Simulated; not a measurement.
# Cd2Pt2Pr4Hg4, r2SCAN: a self-consistent calculation at fixed positions

Program: an electronic-structure code (development build), plane waves with its own PAW datasets. The cell is a stack of two films. It was generated, and needn't be a real material.

## Input

Lengths are in Å, energies in eV and positions fractional. Keys for the starting density, mixing and convergence are left out.

```yaml
crystal:
  lattice:
    - [3.935778, 0.075163, -0.152669]
    - [0.07744, 3.907604, 0.100581]
    - [-0.744903, 0.476324, 19.381192]
  atoms:
    - { symbol: Cd, position: [0.772097, 0.371919, 0.062101] }
    - { symbol: Cd, position: [0.758672, 0.827346, 0.192557] }
    - { symbol: Pt, position: [0.235569, 0.324909, 0.193608] }
    - { symbol: Pt, position: [0.283374, 0.811345, 0.0633] }
    - { symbol: Pr, position: [0.673243, 0.327517, 0.404469] }
    - { symbol: Pr, position: [0.642743, 0.353461, 0.573295] }
    - { symbol: Pr, position: [0.696397, 0.367547, 0.746928] }
    - { symbol: Pr, position: [0.686893, 0.375719, 0.92594] }
    - { symbol: Hg, position: [0.198498, 0.868985, 0.312477] }
    - { symbol: Hg, position: [0.244239, 0.863465, 0.490025] }
    - { symbol: Hg, position: [0.170783, 0.825358, 0.661555] }
    - { symbol: Hg, position: [0.180007, 0.821374, 0.860469] }
kpoints:
  mp_grid: { grid: [5, 5, 1], shift: [0.0, 0.0, 0.5] }
magnetization:
  spin_polarized: false
scf:
  occupations: { method: fermi_dirac }
  lower_state_search: standard
hamiltonian:
  pseudopotentials: { kind: paw }
  xc: r2scan
basis:
  ecutwfc: 500
```

## Result

- Free energy: -124712.6575 eV per cell, -10392.7215 eV per atom (its zero depends on the PAW datasets)
- Energy extrapolated to zero smearing: -124711.9415 eV per cell
- Valence electrons: 208
- k-points at the start of the run: 13
- Spin: not polarised

Electrons near each atom are the smooth valence density's integral over a sphere (radii in Å: Cd 1.40, Pt 1.40, Pr 1.40, Hg 1.40). The spheres may overlap, only waves up to 11 Å⁻¹ are summed, and the values aren't ionic charges.

| Atom | Electrons |
|---|---|
| Cd 1 | 18.97 |
| Cd 2 | 18.80 |
| Pt 3 | 16.90 |
| Pt 4 | 16.88 |
| Pr 5 | 10.42 |
| Pr 6 | 10.49 |
| Pr 7 | 10.41 |
| Pr 8 | 10.51 |
| Hg 9 | 18.66 |
| Hg 10 | 18.81 |
| Hg 11 | 18.75 |
| Hg 12 | 18.77 |

Long-wave Fourier components of the smooth valence density, as its integral over the cell times exp(-iG·r), in electrons:

| h k l | d, Å | Re | Im |
|---|---|---|---|
| 0 0 1 | 19.318 | 12.0 | -20.3 |
| 0 0 2 | 9.659 | -1.56 | -21.4 |
| 0 0 3 | 6.439 | -13.1 | -1.34 |
| 0 0 4 | 4.829 | -7.74 | 1.28 |
| 1 0 0 | 3.924 | 6.53 | -24.6 |
| 1 0 -1 | 3.906 | 1.35 | 16.1 |
| 0 1 0 | 3.901 | 10.1 | 28.6 |
| 0 1 1 | 3.864 | -17.4 | -11.6 |
| 0 0 5 | 3.864 | -14.6 | -30.1 |
| 1 0 1 | 3.788 | 4.13 | 17.9 |
| 0 1 -1 | 3.786 | -13.7 | -0.29 |
| 1 0 -2 | 3.740 | -22.1 | 5.85 |
| 0 1 2 | 3.685 | -11.5 | -1.02 |
| 0 1 -2 | 3.553 | -5.66 | -16.6 |

This state isn't known to be the ground state.
